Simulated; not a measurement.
# CoBr2, a composed functional: a self-consistent calculation at fixed positions

Program: an electronic-structure code (development build), plane waves with its own PAW datasets. The cell is a known structure type with other elements put in, at an estimated volume. It was generated, and needn't be a real material.

## Input

Lengths are in Å, energies in eV and positions fractional. Keys for the starting density, mixing and convergence are left out.

```yaml
crystal:
  lattice:
    - [1.057951, -3.52299, 0.0]
    - [0.0, 1.920342, -3.137362]
    - [6.394771, 0.0, 0.0]
  atoms:
    - { symbol: Co, position: [0.0, 0.0, 0.0] }
    - { symbol: Br, position: [0.5, 0.75, 0.75] }
    - { symbol: Br, position: [0.5, 0.25, 0.25] }
kpoints:
  mp_grid: { grid: [4, 4, 2], shift: [0, 0, 0] }
magnetization:
  spin_polarized: false
scf:
  occupations: { method: cold, width: 0.0147 }
hamiltonian:
  pseudopotentials: { kind: paw }
  xc: { exchange: pbe, correlation: pbe, exx: { coeff: 0.169 } }
basis:
  ecutwfc: 420
```

## Result

The hybrid ran on the mesh above. Its free energy and density were then corrected to a 6×6×3 mesh, by adding the change that a PBE run showed between the two meshes.

- Free energy: -10693.6279 eV per cell, -3564.5426 eV per atom (its zero depends on the PAW datasets)
- Valence electrons: 31
- k-points at the start of the run: 14
- Spin: not polarised

Electrons near each atom are the smooth valence density's integral over a sphere (radii in Å: Co 1.39, Br 1.40). The spheres may overlap, only waves up to 11 Å⁻¹ are summed, and the values aren't ionic charges.

| Atom | Electrons |
|---|---|
| Co 1 | 16.20 |
| Br 2 | 6.03 |
| Br 3 | 6.03 |

Long-wave Fourier components of the smooth valence density, as the integral over the cell of the density times exp(-iG·r), in electrons:

| h k l | d, Å | Re | Im |
|---|---|---|---|
| 0 0 1 | 6.032 | 15.5 | 0.00 |
| 1 0 1 | 3.137 | 12.8 | 0.00 |
| 1 -1 0 | 3.137 | 12.8 | 0.00 |
| 0 1 0 | 3.137 | 12.8 | 0.00 |
| 0 0 2 | 3.016 | 6.89 | 0.00 |
| 1 0 0 | 3.005 | 6.88 | 0.00 |
| 0 1 1 | 3.005 | 6.87 | 0.00 |
| 1 -1 1 | 3.005 | 6.87 | 0.00 |
| 1 -1 -1 | 2.605 | 15.7 | 0.00 |
| 0 1 -1 | 2.605 | 15.7 | 0.00 |
| 1 0 2 | 2.605 | 15.7 | 0.00 |
| 1 0 -1 | 2.391 | 10.9 | 0.00 |
| 0 1 2 | 2.391 | 11.0 | 0.00 |
| 1 -1 2 | 2.391 | 11.0 | 0.00 |

A later search on this cell and these settings reached a state 58 meV per atom lower, so the state above isn't the ground state. Spin polarisation was switched off, and a magnetic state may lie much lower.
